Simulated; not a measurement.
# Cd2TeCl6, r2SCAN: a self-consistent calculation at fixed positions

Program: an electronic-structure code (development build), plane waves with its own PAW datasets. The cell is a known structure type with other elements put in, at an estimated volume. It was generated, and needn't be a real material.

## Input

Lengths are in Å, energies in eV and positions fractional. Keys for the starting density, mixing and convergence are left out.

```yaml
crystal:
  lattice:
    - [0.0, 4.827828, 4.827828]
    - [4.827828, 0.0, 4.827828]
    - [4.827828, 4.827828, 0.0]
  atoms:
    - { symbol: Cd, position: [0.25, 0.25, 0.25] }
    - { symbol: Cd, position: [0.75, 0.75, 0.75] }
    - { symbol: Te, position: [0.0, 0.0, 0.0] }
    - { symbol: Cl, position: [0.76, 0.24, 0.24] }
    - { symbol: Cl, position: [0.24, 0.76, 0.24] }
    - { symbol: Cl, position: [0.24, 0.76, 0.76] }
    - { symbol: Cl, position: [0.76, 0.24, 0.76] }
    - { symbol: Cl, position: [0.24, 0.24, 0.76] }
    - { symbol: Cl, position: [0.76, 0.76, 0.24] }
kpoints:
  mp_grid: { grid: [3, 3, 3], shift: [0.0, 0.0, 0.0] }
magnetization:
  spin_polarized: false
scf:
  occupations: { method: cold, width: 0.0417 }
  lower_state_search: "off"
hamiltonian:
  pseudopotentials: { kind: paw }
  xc: r2scan
basis:
  ecutwfc: 500
```

## Result

- Free energy: -30035.0684 eV per cell, -3337.2298 eV per atom (its zero depends on the PAW datasets)
- Energy extrapolated to zero smearing: -30035.0674 eV per cell
- Valence electrons: 98
- k-points at the start of the run: 4
- Spin: not polarised

Electrons near each atom are the smooth valence density's integral over a sphere (radii in Å: Cd 1.40, Te 1.40, Cl 1.28). The spheres may overlap, only waves up to 11 Å⁻¹ are summed, and the values aren't ionic charges.

| Atom | Electrons |
|---|---|
| Cd 1 | 18.43 |
| Cd 2 | 18.43 |
| Te 3 | 14.51 |
| Cl 4 | 6.30 |
| Cl 5 | 6.30 |
| Cl 6 | 6.30 |
| Cl 7 | 6.30 |
| Cl 8 | 6.30 |
| Cl 9 | 6.30 |

Long-wave Fourier components of the smooth valence density, as its integral over the cell times exp(-iG·r), in electrons:

| h k l | d, Å | Re | Im |
|---|---|---|---|
| 0 0 1 | 5.575 | 15.3 | 0.00 |
| 0 1 0 | 5.575 | 15.3 | 0.00 |
| 1 0 0 | 5.575 | 15.3 | 0.00 |
| 1 1 1 | 5.575 | 15.3 | 0.00 |
| 0 1 1 | 4.828 | -10.3 | 0.00 |
| 1 0 1 | 4.828 | -10.3 | 0.00 |
| 1 1 0 | 4.828 | -10.3 | 0.00 |
| 0 1 -1 | 3.414 | 31.0 | 0.00 |
| 1 0 -1 | 3.414 | 31.0 | 0.00 |
| 1 1 2 | 3.414 | 31.0 | 0.00 |
| 1 -1 0 | 3.414 | 31.0 | 0.00 |
| 1 2 1 | 3.414 | 31.0 | 0.00 |
| 2 1 1 | 3.414 | 31.0 | 0.00 |
| 0 1 2 | 2.911 | 8.55 | 0.00 |

This state isn't known to be the ground state.
